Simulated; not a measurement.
# Cs2Ni2Se6, r2SCAN with spin-orbit coupling: a self-consistent calculation at fixed positions

Program: an electronic-structure code (development build), plane waves with its own PAW datasets. The cell is a known structure type with other elements put in, at an estimated volume. It was generated, and needn't be a real material.

## Input

Lengths are in Å, energies in eV and positions fractional. Keys for the starting density, mixing and convergence are left out.

```yaml
crystal:
  lattice:
    - [7.031487, 0.0, 0.0]
    - [-3.515744, 6.089449, 0.0]
    - [0.0, 0.0, 5.890615]
  atoms:
    - { symbol: Cs, position: [0.3333, 0.6667, 0.75] }
    - { symbol: Cs, position: [0.6666, 0.3333, 0.25] }
    - { symbol: Ni, position: [0.0, 0.0, 0.0] }
    - { symbol: Ni, position: [0.0, 0.0, 0.5] }
    - { symbol: Se, position: [0.15948, 0.31895, 0.25] }
    - { symbol: Se, position: [0.84053, 0.15948, 0.75] }
    - { symbol: Se, position: [0.68105, 0.84053, 0.25] }
    - { symbol: Se, position: [0.84052, 0.68105, 0.75] }
    - { symbol: Se, position: [0.15947, 0.84052, 0.25] }
    - { symbol: Se, position: [0.31895, 0.15947, 0.75] }
kpoints:
  mp_grid: { grid: [3, 3, 3], shift: [0.0, 0.0, 0.0] }
magnetization:
  noncollinear: true
  spin_orbit: true
scf:
  occupations: { method: fermi_dirac }
hamiltonian:
  pseudopotentials: { kind: paw_fr }
  xc: r2scan
basis:
  ecutwfc: 500
```

## Result

- Free energy: -55887.6483 eV per cell, -5588.7648 eV per atom (its zero depends on the PAW datasets)
- Energy extrapolated to zero smearing: -55887.5483 eV per cell
- Valence electrons: 150
- k-points at the start of the run: 8
- Spin: spinor wavefunctions, with every site's spin moment under 0.01 μB

Electrons near each atom are the smooth valence density's integral over a sphere (radii in Å: Cs 1.40, Ni 1.38, Se 1.40). The spheres may overlap, only waves up to 11 Å⁻¹ are summed, and the values aren't ionic charges.

| Atom | Electrons |
|---|---|
| Cs 1 | 6.73 |
| Cs 2 | 6.73 |
| Ni 3 | 17.74 |
| Ni 4 | 17.74 |
| Se 5 | 14.89 |
| Se 6 | 14.90 |
| Se 7 | 14.90 |
| Se 8 | 14.89 |
| Se 9 | 14.90 |
| Se 10 | 14.90 |

Long-wave Fourier components of the smooth valence density, as its integral over the cell times exp(-iG·r), in electrons:

| h k l | d, Å | Re | Im |
|---|---|---|---|
| 0 1 0 | 6.089 | 45.5 | 0.00 |
| 1 0 0 | 6.089 | 45.4 | 0.00 |
| 1 -1 0 | 6.089 | 45.4 | 0.00 |
| 0 1 1 | 4.234 | 11.4 | 0.00 |
| 0 1 -1 | 4.234 | -11.4 | 0.00 |
| 1 0 1 | 4.234 | -11.4 | 0.00 |
| 1 0 -1 | 4.234 | 11.4 | 0.00 |
| 1 -1 1 | 4.234 | 11.4 | 0.00 |
| 1 -1 -1 | 4.234 | -11.4 | 0.00 |
| 1 -2 0 | 3.516 | 13.1 | 0.00 |
| 1 1 0 | 3.516 | 13.1 | 0.00 |
| 2 -1 0 | 3.516 | 13.1 | 0.00 |
| 0 2 0 | 3.045 | -8.29 | 0.00 |
| 2 0 0 | 3.045 | -8.29 | 0.00 |

This state isn't known to be the ground state.
